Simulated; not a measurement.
# Na2Fe2F8, a composed functional: a self-consistent calculation at fixed positions

Program: an electronic-structure code (development build), plane waves with its own PAW datasets. The cell is a known structure type with other elements put in, then strained and with its atoms displaced. It was generated, and needn't be a real material.

## Input

Lengths are in Å, energies in eV and positions fractional. Keys for the starting density, mixing and convergence are left out.

```yaml
crystal:
  lattice:
    - [5.74733, -0.001563, -0.008685]
    - [-0.001329, 4.874406, 0.008962]
    - [-1.844897, 0.0105, 5.428862]
  atoms:
    - { symbol: Na, position: [0.49846, 0.50374, 0.997151] }
    - { symbol: Na, position: [0.494645, 4.5e-05, 0.496198] }
    - { symbol: Fe, position: [0.006808, 0.5028, 0.506576], spin: 4.0 }
    - { symbol: Fe, position: [0.004357, 0.001464, 0.998859], spin: -4.0 }
    - { symbol: F, position: [0.882804, 0.772233, 0.665092] }
    - { symbol: F, position: [0.117764, 0.276348, 0.838653] }
    - { symbol: F, position: [0.128495, 0.233594, 0.334536] }
    - { symbol: F, position: [0.878492, 0.728733, 0.161736] }
    - { symbol: F, position: [0.309834, 0.643494, 0.614508] }
    - { symbol: F, position: [0.69255, 0.150695, 0.877854] }
    - { symbol: F, position: [0.700694, 0.343755, 0.392497] }
    - { symbol: F, position: [0.301389, 0.855405, 0.117434] }
kpoints:
  mp_grid: { grid: [4, 4, 4], shift: [0.0, 0.5, 0.5] }
magnetization:
  spin_polarized: true
scf:
  occupations: { method: fermi_dirac }
hamiltonian:
  pseudopotentials: { kind: paw }
  xc: { exchange: { b88: 0.15, pbe: 0.85 }, correlation: pbe }
total_charge: 2
basis:
  ecutwfc: 420
```

## Result

- Free energy: -18417.8748 eV per cell, -1534.8229 eV per atom (its zero depends on the PAW datasets)
- Energy extrapolated to zero smearing: -18417.8731 eV per cell
- Valence electrons: 104
- k-points at the start of the run: 32
- Spin: collinear
- Total spin moment of the cell: about 0.0 μB

Electrons near each atom are the smooth valence density's integral over a sphere (radii in Å: Na 1.40, Fe 1.40, F 0.96). The spheres may overlap, only waves up to 11 Å⁻¹ are summed, and the values aren't ionic charges. The spin moments are the program's own, from other spheres that don't overlap.

| Atom | Electrons | Spin moment, μB |
|---|---|---|
| Na 1 | 8.35 | 0.00 |
| Na 2 | 8.39 | 0.00 |
| Fe 3 | 16.13 | 3.00 |
| Fe 4 | 16.21 | -2.98 |
| F 5 | 6.63 | 0.01 |
| F 6 | 6.65 | 0.00 |
| F 7 | 6.63 | -0.01 |
| F 8 | 6.62 | 0.01 |
| F 9 | 6.63 | 0.11 |
| F 10 | 6.61 | -0.09 |
| F 11 | 6.60 | 0.10 |
| F 12 | 6.64 | -0.12 |

Long-wave Fourier components of the smooth valence density, as its integral over the cell times exp(-iG·r), in electrons:

| h k l | d, Å | Re | Im |
|---|---|---|---|
| 1 0 0 | 5.439 | 21.7 | -1.43 |
| 0 0 1 | 5.426 | -0.20 | 0.95 |
| 0 1 0 | 4.874 | -0.20 | -0.19 |
| 1 0 -1 | 4.669 | 1.20 | -0.34 |
| 0 1 1 | 3.633 | 18.8 | -0.89 |
| 1 1 0 | 3.631 | 1.53 | 0.46 |
| 1 -1 0 | 3.629 | -2.08 | 0.16 |
| 0 1 -1 | 3.619 | 18.4 | 1.29 |
| 1 -1 -1 | 3.376 | 43.2 | -0.08 |
| 1 1 -1 | 3.368 | 42.5 | -1.83 |
| 1 0 1 | 3.339 | -0.27 | 0.56 |
| 2 0 -1 | 2.824 | 0.37 | -2.03 |
| 1 0 -2 | 2.819 | 7.09 | 0.49 |
| 1 1 1 | 2.758 | 19.9 | -0.66 |

This state isn't known to be the ground state.
